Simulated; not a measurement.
# Yb2Ni2Fe4, PBE: a self-consistent calculation at fixed positions

Program: an electronic-structure code (development build), plane waves with its own PAW datasets. The cell is a known structure type with other elements put in, then strained and with its atoms displaced. It was generated, and needn't be a real material.

## Input

Lengths are in Å, energies in eV and positions fractional. Keys for the starting density, mixing and convergence are left out.

```yaml
crystal:
  lattice:
    - [3.806279, 0.009692, 0.038547]
    - [1.891278, -4.697532, 0.056551]
    - [-0.065108, 0.051447, -6.463708]
  atoms:
    - { symbol: Yb, position: [0.399662, 0.157318, 0.745245] }
    - { symbol: Yb, position: [0.547576, 0.911174, 0.21962] }
    - { symbol: Ni, position: [0.687963, 0.568052, 0.728448] }
    - { symbol: Ni, position: [0.272366, 0.407369, 0.261088] }
    - { symbol: Fe, position: [0.163469, 0.707982, 0.944005] }
    - { symbol: Fe, position: [0.885912, 0.32006, 0.417374] }
    - { symbol: Fe, position: [0.817503, 0.328191, 0.053607] }
    - { symbol: Fe, position: [0.184567, 0.692071, 0.525343] }
kpoints:
  mp_grid: { grid: [5, 4, 3], shift: [0.5, 0.0, 0.0] }
magnetization:
  spin_polarized: false
scf:
  occupations: { method: fermi_dirac }
  lower_state_search: "off"
hamiltonian:
  pseudopotentials: { kind: paw }
  xc: pbe
basis:
  ecutwfc: 420
```

## Result

- Free energy: -57187.3472 eV per cell, -7148.4184 eV per atom (its zero depends on the PAW datasets)
- Energy extrapolated to zero smearing: -57186.9790 eV per cell
- Valence electrons: 148
- k-points at the start of the run: 31
- Spin: not polarised

Electrons near each atom are the smooth valence density's integral over a sphere (radii in Å: Yb 1.40, Ni 1.38, Fe 1.40). The spheres may overlap, only waves up to 11 Å⁻¹ are summed, and the values aren't ionic charges.

| Atom | Electrons |
|---|---|
| Yb 1 | 22.21 |
| Yb 2 | 22.33 |
| Ni 3 | 18.09 |
| Ni 4 | 18.66 |
| Fe 5 | 15.73 |
| Fe 6 | 16.30 |
| Fe 7 | 15.92 |
| Fe 8 | 15.94 |

Long-wave Fourier components of the smooth valence density, as its integral over the cell times exp(-iG·r), in electrons:

| h k l | d, Å | Re | Im |
|---|---|---|---|
| 0 0 1 | 6.462 | 0.45 | -4.50 |
| 0 1 0 | 4.702 | -20.6 | -6.75 |
| 0 1 -1 | 3.831 | 10.8 | 4.74 |
| 0 1 1 | 3.773 | 0.85 | -2.21 |
| 1 0 0 | 3.534 | -13.3 | -8.82 |
| 1 1 0 | 3.521 | -12.4 | -3.88 |
| 0 0 2 | 3.231 | -24.7 | -2.41 |
| 1 1 -1 | 3.125 | -2.01 | -4.93 |
| 1 0 -1 | 3.118 | -4.74 | 9.27 |
| 1 0 1 | 3.084 | -2.97 | 0.83 |
| 1 1 1 | 3.060 | 4.41 | 6.62 |
| 0 1 -2 | 2.683 | -14.1 | 17.3 |
| 0 1 2 | 2.643 | -6.89 | 7.03 |
| 1 -1 0 | 2.426 | -30.2 | -2.48 |

This state isn't known to be the ground state.
